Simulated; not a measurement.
# ReO6Sr2Fe, PBE +U: a self-consistent calculation at fixed positions

Program: an electronic-structure code (development build), plane waves with its own PAW datasets. The cell is a known structure type with other elements put in, at an estimated volume. It was generated, and needn't be a real material.

## Input

Lengths are in Å, energies in eV and positions fractional. Keys for the starting density, mixing and convergence are left out.

```yaml
crystal:
  lattice:
    - [0.0, 5.506981, 0.0]
    - [5.506981, 0.0, 0.0]
    - [2.753491, 2.753491, -3.951334]
  atoms:
    - { symbol: Re, position: [0.5, 0.5, 0.0], spin: 0.24 }
    - { symbol: O, position: [0.257, 0.257, 0.486] }
    - { symbol: O, position: [0.743, 0.743, 0.514] }
    - { symbol: O, position: [0.2238, 0.2934, 0.0] }
    - { symbol: O, position: [0.2934, 0.7762, 0.0] }
    - { symbol: O, position: [0.7762, 0.7066, 0.0] }
    - { symbol: O, position: [0.7066, 0.2238, 0.0] }
    - { symbol: Sr, position: [0.75, 0.25, 0.5] }
    - { symbol: Sr, position: [0.25, 0.75, 0.5] }
    - { symbol: Fe, position: [0.0, 0.0, 0.0], spin: 0.48 }
kpoints:
  mp_grid: { grid: [4, 4, 5], shift: [0.0, 0.0, 0.0] }
magnetization:
  spin_polarized: true
scf:
  occupations: { method: cold, width: 0.0189 }
hamiltonian:
  pseudopotentials: { kind: paw }
  xc: pbe
  hubbard:
    projectors: all-electron-ortho-atomic
    sites:
      - { species: Fe, l: d, u_eff: 1.73 }
      - { species: Re, l: d, u_eff: 1.0 }
      - { species: O, l: p, u_eff: 0.0 }
    v: [{ species: [Fe, O], l: [d, p], v: 0.24, r_cut: 2.437 }]
basis:
  ecutwfc: 420
```

## Result

- Free energy: -25846.1130 eV per cell, -2584.6113 eV per atom (its zero depends on the PAW datasets)
- Energy extrapolated to zero smearing: -25846.1129 eV per cell
- Valence electrons: 87
- k-points at the start of the run: 42
- Spin: collinear
- Total spin moment of the cell: about 3.0 μB

Electrons near each atom are the smooth valence density's integral over a sphere (radii in Å: Re 1.40, O 0.95, Sr 1.40, Fe 1.40). The spheres may overlap, only waves up to 11 Å⁻¹ are summed, and the values aren't ionic charges. The spin moments are the program's own, from other spheres that don't overlap.

| Atom | Electrons | Spin moment, μB |
|---|---|---|
| Re 1 | 14.92 | -0.56 |
| O 2 | 5.77 | 0.04 |
| O 3 | 5.77 | 0.04 |
| O 4 | 5.78 | 0.05 |
| O 5 | 5.78 | 0.05 |
| O 6 | 5.78 | 0.05 |
| O 7 | 5.78 | 0.05 |
| Sr 8 | 8.08 | -0.01 |
| Sr 9 | 8.08 | -0.01 |
| Fe 10 | 15.85 | 3.56 |

Long-wave Fourier components of the smooth valence density, as its integral over the cell times exp(-iG·r), in electrons:

| h k l | d, Å | Re | Im |
|---|---|---|---|
| 0 1 0 | 4.518 | 0.79 | 0.00 |
| 0 1 1 | 4.518 | 0.79 | 0.00 |
| 1 0 0 | 4.518 | 0.79 | 0.00 |
| 1 0 1 | 4.518 | 0.79 | 0.00 |
| 0 0 1 | 3.951 | 21.0 | 0.00 |
| 1 1 1 | 3.894 | 20.0 | 0.00 |
| 1 -1 0 | 3.894 | 20.0 | 0.00 |
| 1 1 0 | 2.773 | 17.2 | 0.00 |
| 1 1 2 | 2.773 | 17.2 | 0.00 |
| 1 -1 -1 | 2.773 | 17.2 | 0.00 |
| 1 -1 1 | 2.773 | 17.2 | 0.00 |
| 0 2 1 | 2.753 | 19.6 | 0.00 |
| 2 0 1 | 2.753 | 19.6 | 0.00 |
| 0 1 2 | 2.376 | 3.85 | 0.00 |

This state isn't known to be the ground state.
